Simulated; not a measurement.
# Pt3Sn3Gd3, revPBE: a self-consistent calculation at fixed positions

Program: an electronic-structure code (development build), plane waves with its own PAW datasets. The cell is a known structure type with other elements put in, then strained and with its atoms displaced. It was generated, and needn't be a real material.

## Input

Lengths are in Å, energies in eV and positions fractional. Keys for the starting density, mixing and convergence are left out.

```yaml
crystal:
  lattice:
    - [3.495405, 6.292823, -0.086439]
    - [-3.708446, 6.415823, -0.087802]
    - [0.000705, -0.052033, 3.886567]
  atoms:
    - { symbol: Pt, position: [0.003427, 0.9945, 0.50672] }
    - { symbol: Sn, position: [0.246632, 0.754018, 0.992357] }
    - { symbol: Sn, position: [0.745523, 0.002097, 0.997039] }
    - { symbol: Sn, position: [0.993346, 0.254816, 0.000145] }
    - { symbol: Gd, position: [0.585164, 0.418132, 0.508854] }
    - { symbol: Gd, position: [0.41611, 0.999657, 0.501107] }
    - { symbol: Gd, position: [0.006283, 0.58254, 0.504249] }
    - { symbol: Pt, position: [0.336457, 0.326334, 0.995213] }
    - { symbol: Pt, position: [0.664179, 0.674667, 0.999569] }
kpoints:
  mp_grid: { grid: [3, 3, 5], shift: [0.0, 0.5, 0.0] }
magnetization:
  spin_polarized: false
scf:
  occupations: { method: cold, width: 0.0608 }
  lower_state_search: "off"
hamiltonian:
  pseudopotentials: { kind: paw }
  xc: revpbe
basis:
  ecutwfc: 420
```

## Result

- Free energy: -83694.7014 eV per cell, -9299.4113 eV per atom (its zero depends on the PAW datasets)
- Energy extrapolated to zero smearing: -83694.7159 eV per cell
- Valence electrons: 150
- k-points at the start of the run: 23
- Spin: not polarised

Electrons near each atom are the smooth valence density's integral over a sphere (radii in Å: Pt 1.40, Sn 1.40, Gd 1.40). The spheres may overlap, only waves up to 11 Å⁻¹ are summed, and the values aren't ionic charges.

| Atom | Electrons |
|---|---|
| Pt 1 | 17.36 |
| Sn 2 | 12.57 |
| Sn 3 | 12.56 |
| Sn 4 | 12.51 |
| Gd 5 | 16.02 |
| Gd 6 | 16.05 |
| Gd 7 | 16.03 |
| Pt 8 | 17.19 |
| Pt 9 | 17.19 |

Long-wave Fourier components of the smooth valence density, as the integral over the cell of the density times exp(-iG·r), in electrons:

| h k l | d, Å | Re | Im |
|---|---|---|---|
| 0 1 0 | 6.357 | 1.83 | 0.53 |
| 1 1 0 | 6.350 | 0.15 | 0.30 |
| 1 0 0 | 6.175 | 0.20 | -0.32 |
| 0 0 1 | 3.885 | 4.79 | 2.79 |
| 1 2 0 | 3.704 | 13.4 | -3.30 |
| 1 -1 0 | 3.600 | 12.0 | -4.58 |
| 2 1 0 | 3.597 | 14.7 | 4.34 |
| 1 1 -1 | 3.355 | -6.92 | -1.22 |
| 0 1 -1 | 3.335 | -5.60 | -0.34 |
| 1 0 -1 | 3.309 | -7.36 | 1.06 |
| 0 1 1 | 3.296 | -5.55 | -0.81 |
| 1 1 1 | 3.275 | -7.93 | 0.85 |
| 1 0 1 | 3.269 | -6.74 | 1.00 |
| 0 2 0 | 3.178 | 12.0 | 1.61 |

A later search on this cell and these settings reached a state 1.1 meV per atom lower, so the state above isn't the ground state. Spin polarisation was switched off, and a magnetic state may lie much lower.
